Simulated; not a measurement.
# Sm3NIn, PBE: a self-consistent calculation at fixed positions

Program: an electronic-structure code (development build), plane waves with its own PAW datasets. The cell matches entry 1533892 of the Crystallography Open Database, at 0.998 times its volume per atom.

## Input

Lengths are in Å, energies in eV and positions fractional. Keys for the starting density, mixing and convergence are left out.

```yaml
crystal:
  lattice:
    - [4.904995, 0.0, 0.0]
    - [0.0, 4.904995, 0.0]
    - [0.0, 0.0, 4.904995]
  atoms:
    - { symbol: Sm, position: [0.5, 0.5, 0.0] }
    - { symbol: Sm, position: [0.0, 0.5, 0.5] }
    - { symbol: Sm, position: [0.5, 0.0, 0.5] }
    - { symbol: "N", position: [0.5, 0.5, 0.5] }
    - { symbol: In, position: [0.0, 0.0, 0.0] }
kpoints:
  mp_grid: { grid: [4, 4, 4], shift: [0.5, 0.5, 0.5] }
magnetization:
  spin_polarized: false
scf:
  occupations: { method: fermi_dirac }
  lower_state_search: "off"
hamiltonian:
  pseudopotentials: { kind: paw }
  xc: pbe
basis:
  ecutwfc: 420
```

## Result

- Free energy: -30706.4873 eV per cell, -6141.2975 eV per atom (its zero depends on the PAW datasets)
- Energy extrapolated to zero smearing: -30705.4005 eV per cell
- Valence electrons: 66
- k-points at the start of the run: 4
- Spin: not polarised

Electrons near each atom are the smooth valence density's integral over a sphere (radii in Å: Sm 1.40, N 1.02, In 1.40). The spheres may overlap, only waves up to 11 Å⁻¹ are summed, and the values aren't ionic charges.

| Atom | Electrons |
|---|---|
| Sm 1 | 13.78 |
| Sm 2 | 13.78 |
| Sm 3 | 13.78 |
| N 4 | 4.82 |
| In 5 | 11.53 |

Long-wave Fourier components of the smooth valence density, as its integral over the cell times exp(-iG·r), in electrons:

| h k l | d, Å | Re | Im |
|---|---|---|---|
| 0 0 1 | 4.905 | -6.26 | 0.00 |
| 0 1 0 | 4.905 | -6.26 | 0.00 |
| 1 0 0 | 4.905 | -6.26 | 0.00 |
| 0 1 1 | 3.468 | 2.56 | 0.00 |
| 0 1 -1 | 3.468 | 2.56 | 0.00 |
| 1 0 1 | 3.468 | 2.56 | 0.00 |
| 1 0 -1 | 3.468 | 2.56 | 0.00 |
| 1 1 0 | 3.468 | 2.56 | 0.00 |
| 1 -1 0 | 3.468 | 2.56 | 0.00 |
| 1 1 1 | 2.832 | 28.3 | 0.00 |
| 1 1 -1 | 2.832 | 28.3 | 0.00 |
| 1 -1 1 | 2.832 | 28.3 | 0.00 |
| 1 -1 -1 | 2.832 | 28.3 | 0.00 |
| 0 0 2 | 2.453 | 29.7 | 0.00 |

This state isn't known to be the ground state.
